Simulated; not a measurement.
# Ge4Yb2, PBE: a self-consistent calculation at fixed positions

Program: an electronic-structure code (development build), plane waves with its own PAW datasets. The cell is a known structure type with other elements put in, then strained and with its atoms displaced. It was generated, and needn't be a real material.

## Input

Lengths are in Å, energies in eV and positions fractional. Keys for the starting density, mixing and convergence are left out.

```yaml
crystal:
  lattice:
    - [0.054576, 3.990688, -0.173467]
    - [3.97944, 0.054576, -0.110418]
    - [2.199175, 2.308816, -6.899169]
  atoms:
    - { symbol: Ge, position: [0.400083, 0.414415, 0.182743] }
    - { symbol: Ge, position: [0.168516, 0.662846, 0.651346] }
    - { symbol: Ge, position: [0.320834, 0.821841, 0.33677] }
    - { symbol: Ge, position: [0.598649, 0.580313, 0.833103] }
    - { symbol: Yb, position: [0.99592, 0.993214, 0.013762] }
    - { symbol: Yb, position: [0.73068, 0.25705, 0.49624] }
kpoints:
  mp_grid: { grid: [5, 5, 3], shift: [0.5, 0.0, 0.5] }
magnetization:
  spin_polarized: false
scf:
  occupations: { method: fermi_dirac }
  lower_state_search: "off"
hamiltonian:
  pseudopotentials: { kind: paw }
  xc: pbe
basis:
  ecutwfc: 420
```

## Result

- Free energy: -44770.2328 eV per cell, -7461.7055 eV per atom (its zero depends on the PAW datasets)
- Energy extrapolated to zero smearing: -44770.1785 eV per cell
- Valence electrons: 104
- k-points at the start of the run: 38
- Spin: not polarised

Electrons near each atom are the smooth valence density's integral over a sphere (radii in Å: Ge 1.40, Yb 1.40). The spheres may overlap, only waves up to 11 Å⁻¹ are summed, and the values aren't ionic charges.

| Atom | Electrons |
|---|---|
| Ge 1 | 13.55 |
| Ge 2 | 13.66 |
| Ge 3 | 13.76 |
| Ge 4 | 13.43 |
| Yb 5 | 22.21 |
| Yb 6 | 22.24 |

Long-wave Fourier components of the smooth valence density, as its integral over the cell times exp(-iG·r), in electrons:

| h k l | d, Å | Re | Im |
|---|---|---|---|
| 0 0 1 | 6.731 | -2.53 | -3.52 |
| 1 0 1 | 3.907 | 0.52 | 0.35 |
| 0 1 1 | 3.868 | 2.37 | -0.79 |
| 0 1 0 | 3.758 | -2.09 | 1.01 |
| 1 0 0 | 3.731 | -0.74 | -0.49 |
| 0 0 2 | 3.366 | 14.6 | -1.60 |
| 1 0 2 | 3.111 | 14.0 | 12.6 |
| 0 1 2 | 3.057 | 18.3 | -17.1 |
| 0 1 -1 | 2.900 | 17.9 | 16.5 |
| 1 0 -1 | 2.860 | 20.2 | -11.9 |
| 1 1 1 | 2.846 | 0.16 | -4.68 |
| 1 -1 0 | 2.779 | 0.09 | -2.80 |
| 1 1 2 | 2.719 | 49.6 | 1.13 |
| 1 -1 1 | 2.589 | 48.4 | 0.89 |

This state isn't known to be the ground state.
